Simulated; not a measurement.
# Se2PdRb2, a composed functional: a self-consistent calculation at fixed positions

Program: an electronic-structure code (development build), plane waves with its own PAW datasets. The cell is a known structure type with other elements put in, at an estimated volume. It was generated, and needn't be a real material.

## Input

Lengths are in Å, energies in eV and positions fractional. Keys for the starting density, mixing and convergence are left out.

```yaml
crystal:
  lattice:
    - [0.0, 0.0, 3.73755]
    - [5.067255, -3.76322, 1.868775]
    - [5.067255, 3.76322, -1.868775]
  atoms:
    - { symbol: Se, position: [0.705, 0.795, 0.205] }
    - { symbol: Se, position: [0.295, 0.205, 0.795] }
    - { symbol: Pd, position: [0.0, 0.0, 0.0] }
    - { symbol: Rb, position: [0.5, 0.685, 0.685] }
    - { symbol: Rb, position: [0.5, 0.315, 0.315] }
kpoints:
  mp_grid: { grid: [5, 3, 3], shift: [0.0, 0.0, 0.0] }
magnetization:
  spin_polarized: false
scf:
  occupations: { method: gaussian, width: 0.1662 }
  lower_state_search: "off"
hamiltonian:
  pseudopotentials: { kind: paw }
  xc:
    exchange: { pbe: { weight: 1.0, kappa: 0.631, mu: 0.1006 } }
    correlation: { pbe: { weight: 1.0, beta: 0.0456 } }
basis:
  ecutwfc: 420
```

## Result

- Free energy: -24116.9826 eV per cell, -4823.3965 eV per atom (its zero depends on the PAW datasets)
- Energy extrapolated to zero smearing: -24116.9826 eV per cell
- Valence electrons: 68
- k-points at the start of the run: 16
- Spin: not polarised

Electrons near each atom are the smooth valence density's integral over a sphere (radii in Å: Se 1.40, Pd 1.40, Rb 1.40). The spheres may overlap, only waves up to 11 Å⁻¹ are summed, and the values aren't ionic charges.

| Atom | Electrons |
|---|---|
| Se 1 | 15.16 |
| Se 2 | 15.16 |
| Pd 3 | 17.51 |
| Rb 4 | 7.45 |
| Rb 5 | 7.45 |

Long-wave Fourier components of the smooth valence density, as its integral over the cell times exp(-iG·r), in electrons:

| h k l | d, Å | Re | Im |
|---|---|---|---|
| 0 0 1 | 6.042 | 18.4 | 0.00 |
| 0 1 0 | 6.042 | 18.4 | 0.00 |
| 0 1 1 | 5.067 | 34.0 | 0.00 |
| 0 1 -1 | 3.763 | 3.05 | 0.00 |
| 1 0 -1 | 3.507 | -7.08 | 0.00 |
| 1 1 0 | 3.507 | -7.08 | 0.00 |
| 1 0 0 | 3.348 | -3.29 | 0.00 |
| 1 1 -1 | 3.348 | -3.29 | 0.00 |
| 0 1 2 | 3.082 | 25.9 | 0.00 |
| 0 2 1 | 3.082 | 25.9 | 0.00 |
| 0 0 2 | 3.021 | -12.6 | 0.00 |
| 0 2 0 | 3.021 | -12.6 | 0.00 |
| 1 0 -2 | 2.793 | 10.4 | 0.00 |
| 1 1 1 | 2.793 | 10.4 | 0.00 |

This state isn't known to be the ground state.
